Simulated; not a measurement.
# O4Ni2Na2, LDA: a self-consistent calculation at fixed positions

Program: an electronic-structure code (development build), plane waves with its own PAW datasets. The cell is disordered. It was generated, and needn't be a real material.

## Input

Lengths are in Å, energies in eV and positions fractional. Keys for the starting density, mixing and convergence are left out.

```yaml
crystal:
  lattice:
    - [3.951452, -0.332004, 0.272887]
    - [1.028366, 4.980609, 0.148248]
    - [-1.138853, -0.02805, 4.297753]
  atoms:
    - { symbol: O, position: [0.996165, 0.021138, 0.919959] }
    - { symbol: O, position: [0.011256, 0.496988, 0.042066] }
    - { symbol: O, position: [0.271739, 0.024229, 0.2409] }
    - { symbol: O, position: [0.571686, 0.065351, 0.563169] }
    - { symbol: Ni, position: [0.687445, 0.799144, 0.143668] }
    - { symbol: Ni, position: [0.008468, 0.212859, 0.538414] }
    - { symbol: Na, position: [0.533276, 0.297433, 0.999711] }
    - { symbol: Na, position: [0.286342, 0.647267, 0.492718] }
kpoints:
  mp_grid: { grid: [5, 4, 4], shift: [0.0, 0.0, 0.5] }
magnetization:
  spin_polarized: false
scf:
  occupations: { method: fermi_dirac, width: 0.097 }
  lower_state_search: "off"
hamiltonian:
  pseudopotentials: { kind: paw }
  xc: lda
basis:
  ecutwfc: 420
```

## Result

- Free energy: -16691.2224 eV per cell, -2086.4028 eV per atom (its zero depends on the PAW datasets)
- Energy extrapolated to zero smearing: -16691.1039 eV per cell
- Valence electrons: 78
- k-points at the start of the run: 40
- Spin: not polarised

Electrons near each atom are the smooth valence density's integral over a sphere (radii in Å: O 0.95, Ni 1.38, Na 1.40). The spheres may overlap, only waves up to 11 Å⁻¹ are summed, and the values aren't ionic charges.

| Atom | Electrons |
|---|---|
| O 1 | 5.50 |
| O 2 | 5.49 |
| O 3 | 5.60 |
| O 4 | 5.49 |
| Ni 5 | 17.57 |
| Ni 6 | 17.65 |
| Na 7 | 8.81 |
| Na 8 | 8.57 |

Long-wave Fourier components of the smooth valence density, as its integral over the cell times exp(-iG·r), in electrons:

| h k l | d, Å | Re | Im |
|---|---|---|---|
| 0 1 0 | 5.050 | 11.6 | -5.31 |
| 0 0 1 | 4.367 | -0.17 | -10.8 |
| 1 0 0 | 3.877 | 5.35 | 4.53 |
| 0 1 -1 | 3.315 | -17.1 | 12.3 |
| 0 1 1 | 3.292 | 11.7 | 8.79 |
| 1 1 0 | 3.267 | -6.29 | -7.26 |
| 1 0 -1 | 3.210 | -14.5 | 6.88 |
| 1 -1 0 | 2.914 | 5.88 | 16.9 |
| 1 1 -1 | 2.845 | -8.67 | -2.16 |
| 1 0 1 | 2.664 | -5.13 | 20.3 |
| 1 -1 -1 | 2.591 | 10.5 | -11.9 |
| 0 2 0 | 2.525 | -14.3 | -5.54 |
| 1 1 1 | 2.434 | -12.6 | 23.4 |
| 1 -1 1 | 2.285 | 9.13 | -20.8 |

This state isn't known to be the ground state.
